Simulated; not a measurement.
# SnMnF6, r2SCAN +U: a self-consistent calculation at fixed positions

Program: an electronic-structure code (development build), plane waves with its own PAW datasets. The cell matches entry 1537431 of the Crystallography Open Database, at 1.009 times its volume per atom.

## Input

Lengths are in Å, energies in eV and positions fractional. Keys for the starting density, mixing and convergence are left out.

```yaml
crystal:
  lattice:
    - [2.71286728, 1.56627217, 4.72570448]
    - [-2.71286728, 1.56627217, 4.72570448]
    - [0.0, -3.13254433, 4.72570448]
  atoms:
    - { symbol: Sn, position: [0.0, 0.0, 0.0] }
    - { symbol: Mn, position: [0.5, 0.5, 0.5] }
    - { symbol: F, position: [0.421, 0.809, 0.019] }
    - { symbol: F, position: [0.019, 0.421, 0.809] }
    - { symbol: F, position: [0.809, 0.019, 0.421] }
    - { symbol: F, position: [0.579, 0.191, 0.981] }
    - { symbol: F, position: [0.981, 0.579, 0.191] }
    - { symbol: F, position: [0.191, 0.981, 0.579] }
kpoints:
  mp_grid: { grid: [4, 4, 4], shift: [0.5, 0.5, 0.5] }
magnetization:
  spin_polarized: true
scf:
  occupations: { method: fermi_dirac }
hamiltonian:
  pseudopotentials: { kind: paw }
  xc: r2scan
  hubbard:
    projectors: all-electron-ortho-atomic
    sites: [{ species: Mn, l: d, u_eff: 5.21 }]
basis:
  ecutwfc: 500
```

## Result

- Free energy: -14803.7294 eV per cell, -1850.4662 eV per atom (its zero depends on the PAW datasets)
- Energy extrapolated to zero smearing: -14803.7294 eV per cell
- Valence electrons: 71
- k-points at the start of the run: 12
- Spin: collinear
- Total spin moment of the cell: about 5.0 μB

Electrons near each atom are the smooth valence density's integral over a sphere (radii in Å: Sn 1.40, Mn 1.40, F 0.96). The spheres may overlap, only waves up to 11 Å⁻¹ are summed, and the values aren't ionic charges. The spin moments are the program's own, from other spheres that don't overlap.

| Atom | Electrons | Spin moment, μB |
|---|---|---|
| Sn 1 | 12.35 | 0.00 |
| Mn 2 | 13.26 | 4.60 |
| F 3 | 6.70 | 0.00 |
| F 4 | 6.70 | 0.00 |
| F 5 | 6.70 | 0.00 |
| F 6 | 6.70 | 0.00 |
| F 7 | 6.70 | 0.00 |
| F 8 | 6.70 | 0.00 |

Eigenvalues of the Hubbard occupation matrices (spin up; spin down):

- Mn 2 3d: 1.00 1.00 1.00 1.00 1.00; 0.01 0.01 0.01 0.03 0.03

Long-wave Fourier components of the smooth valence density, as its integral over the cell times exp(-iG·r), in electrons:

| h k l | d, Å | Re | Im |
|---|---|---|---|
| 1 1 1 | 4.726 | -1.52 | 0.00 |
| 0 0 1 | 4.460 | 4.25 | 0.00 |
| 0 1 0 | 4.460 | 4.25 | 0.00 |
| 1 0 0 | 4.460 | 4.25 | 0.00 |
| 0 1 1 | 3.917 | 16.8 | 0.00 |
| 1 0 1 | 3.917 | 16.8 | 0.00 |
| 1 1 0 | 3.917 | 16.8 | 0.00 |
| 1 1 2 | 2.830 | 21.1 | 0.00 |
| 1 2 1 | 2.830 | 21.1 | 0.00 |
| 2 1 1 | 2.830 | 21.1 | 0.00 |
| 0 1 -1 | 2.713 | 3.22 | 0.00 |
| 1 0 -1 | 2.713 | 3.22 | 0.00 |
| 1 -1 0 | 2.713 | 3.22 | 0.00 |
| 1 2 2 | 2.428 | -7.01 | 0.00 |

This state isn't known to be the ground state.
